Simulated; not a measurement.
# Fe2Ge2Pr, PBE +U with spin-orbit coupling: a self-consistent calculation at fixed positions

Program: an electronic-structure code (development build), plane waves with its own PAW datasets. The cell is strained, with displaced atoms. It was generated, and needn't be a real material.

## Input

Lengths are in Å, energies in eV and positions fractional. Keys for the starting density, mixing and convergence are left out.

```yaml
crystal:
  lattice:
    - [0.010956, 4.122775, 0.007603]
    - [4.13344, 0.010956, 0.006598]
    - [2.063705, 2.057079, -5.333685]
  atoms:
    - { symbol: Fe, position: [0.726348, 0.234329, 0.509164], spin: 4, spin_axis: [0.33955, 0.33846, -0.87758] }
    - { symbol: Fe, position: [0.256798, 0.745145, 0.466552], spin: -4, spin_axis: [0.33955, 0.33846, -0.87758] }
    - { symbol: Ge, position: [0.404968, 0.440141, 0.225657] }
    - { symbol: Ge, position: [0.695438, 0.588559, 0.716535] }
    - { symbol: Pr, position: [0.011843, 0.999334, 0.007417], spin: 2, spin_axis: [0.33955, 0.33846, -0.87758] }
kpoints:
  mp_grid: { grid: [5, 5, 4], shift: [0.0, 0.5, 0.0] }
magnetization:
  noncollinear: true
  spin_orbit: true
scf:
  occupations: { method: cold, width: 0.015 }
hamiltonian:
  pseudopotentials: { kind: paw_fr }
  xc: pbe
  hubbard:
    projectors: all-electron-ortho-atomic
    sites:
      - { species: Fe, l: d, u_eff: 4.74 }
      - { species: Pr, l: f, u_eff: 5.7 }
basis:
  ecutwfc: 420
```

## Result

- Free energy: -24487.8965 eV per cell, -4897.5793 eV per atom (its zero depends on the PAW datasets)
- Energy extrapolated to zero smearing: -24487.8965 eV per cell
- Valence electrons: 73
- k-points at the start of the run: 100
- Spin: spinor wavefunctions
- Total spin moment of the cell: about (0.1, 0.0, -1.9) μB

Electrons near each atom are the smooth valence density's integral over a sphere (radii in Å: Fe 1.40, Ge 1.40, Pr 1.40). The spheres may overlap, only waves up to 11 Å⁻¹ are summed, and the values aren't ionic charges. The spin moments are the program's own, under a smooth weight round each atom that overlaps its neighbours', so an atom can show some of a neighbour's spin and they needn't add up to the total.

| Atom | Electrons | Spin moment (x, y, z), μB |
|---|---|---|
| Fe 1 | 15.69 | -0.21, 0.63, -2.50 |
| Fe 2 | 15.79 | 0.18, -0.60, 2.46 |
| Ge 3 | 13.29 | 0.00, 0.00, 0.02 |
| Ge 4 | 13.34 | 0.00, 0.00, -0.01 |
| Pr 5 | 10.39 | 0.17, -0.04, -1.61 |

Eigenvalues of the Hubbard occupation matrices (spin and orbital together):

- Fe 1 3d: 0.05 0.07 0.09 0.85 0.88 0.93 0.94 0.96 0.97 0.97
- Fe 2 3d: 0.06 0.09 0.10 0.85 0.88 0.93 0.94 0.96 0.97 0.97
- Pr 5 4f: 0.01 0.01 0.01 0.01 0.01 0.01 0.01 0.01 0.01 0.01 0.01 0.01 0.99 0.99

Long-wave Fourier components of the smooth valence density, as the integral over the cell of the density times exp(-iG·r), in electrons:

| h k l | d, Å | Re | Im |
|---|---|---|---|
| 0 0 1 | 5.341 | -19.2 | -2.75 |
| 0 1 0 | 3.859 | -11.1 | 1.87 |
| 1 0 0 | 3.851 | -7.77 | 3.50 |
| 0 1 1 | 3.851 | 0.80 | -0.81 |
| 1 0 1 | 3.841 | -10.4 | 1.24 |
| 1 1 1 | 2.927 | 1.29 | -9.13 |
| 1 -1 0 | 2.911 | -0.50 | -3.98 |
| 0 1 -1 | 2.702 | 9.37 | -2.06 |
| 1 0 -1 | 2.700 | 22.5 | -7.30 |
| 0 1 2 | 2.693 | 15.9 | 2.98 |
| 1 0 2 | 2.690 | 20.1 | 0.51 |
| 0 0 2 | 2.670 | 7.89 | -3.76 |
| 1 1 0 | 2.572 | 27.9 | 0.81 |
| 1 1 2 | 2.561 | 19.6 | 4.97 |

This state isn't known to be the ground state. An open f shell has many self-consistent states, and a run often ends in a higher one.
